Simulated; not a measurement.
# Br2Ce2O2, PBE: a self-consistent calculation at fixed positions

Program: an electronic-structure code (development build), plane waves with its own PAW datasets. The cell is a known structure type with other elements put in, then strained and with its atoms displaced. It was generated, and needn't be a real material.

## Input

Lengths are in Å, energies in eV and positions fractional. Keys for the starting density, mixing and convergence are left out.

```yaml
crystal:
  lattice:
    - [3.94719, 0.081021, 0.058392]
    - [0.081021, 4.094831, -0.078411]
    - [0.097932, -0.131506, 6.964402]
  atoms:
    - { symbol: Br, position: [0.261446, 0.226658, 0.633997] }
    - { symbol: Br, position: [0.772524, 0.746614, 0.388214] }
    - { symbol: Ce, position: [0.216598, 0.227835, 0.181172] }
    - { symbol: Ce, position: [0.756983, 0.788863, 0.824408] }
    - { symbol: O, position: [0.212851, 0.828722, 0.999904] }
    - { symbol: O, position: [0.790589, 0.250815, 0.99967] }
kpoints:
  mp_grid: { grid: [5, 5, 3], shift: [0.0, 0.0, 0.0] }
magnetization:
  spin_polarized: false
scf:
  occupations: { method: fermi_dirac }
  lower_state_search: "off"
hamiltonian:
  pseudopotentials: { kind: paw }
  xc: pbe
basis:
  ecutwfc: 420
```

## Result

- Free energy: -19862.7427 eV per cell, -3310.4571 eV per atom (its zero depends on the PAW datasets)
- Energy extrapolated to zero smearing: -19862.4876 eV per cell
- Valence electrons: 50
- k-points at the start of the run: 38
- Spin: not polarised

Electrons near each atom are the smooth valence density's integral over a sphere (radii in Å: Br 1.40, Ce 1.40, O 0.95). The spheres may overlap, only waves up to 11 Å⁻¹ are summed, and the values aren't ionic charges.

| Atom | Electrons |
|---|---|
| Br 1 | 6.21 |
| Br 2 | 6.21 |
| Ce 3 | 9.65 |
| Ce 4 | 9.49 |
| O 5 | 5.79 |
| O 6 | 5.75 |

Long-wave Fourier components of the smooth valence density, as its integral over the cell times exp(-iG·r), in electrons:

| h k l | d, Å | Re | Im |
|---|---|---|---|
| 0 0 1 | 6.958 | 11.5 | 0.47 |
| 0 1 0 | 4.090 | 5.65 | -0.75 |
| 1 0 0 | 3.943 | 4.49 | 0.08 |
| 0 1 -1 | 3.587 | 8.36 | -1.90 |
| 0 0 2 | 3.479 | 2.85 | 0.25 |
| 1 0 1 | 3.476 | -2.43 | -1.52 |
| 0 1 1 | 3.467 | -2.11 | 0.13 |
| 1 0 -1 | 3.388 | 7.78 | 1.25 |
| 1 1 0 | 2.899 | -5.11 | -2.42 |
| 1 -1 0 | 2.782 | 5.47 | -1.66 |
| 0 1 -2 | 2.702 | 11.5 | 0.45 |
| 1 1 -1 | 2.681 | 10.1 | -2.10 |
| 1 1 1 | 2.671 | 6.43 | -2.56 |
| 1 0 2 | 2.649 | -8.60 | 0.77 |

This state isn't known to be the ground state.
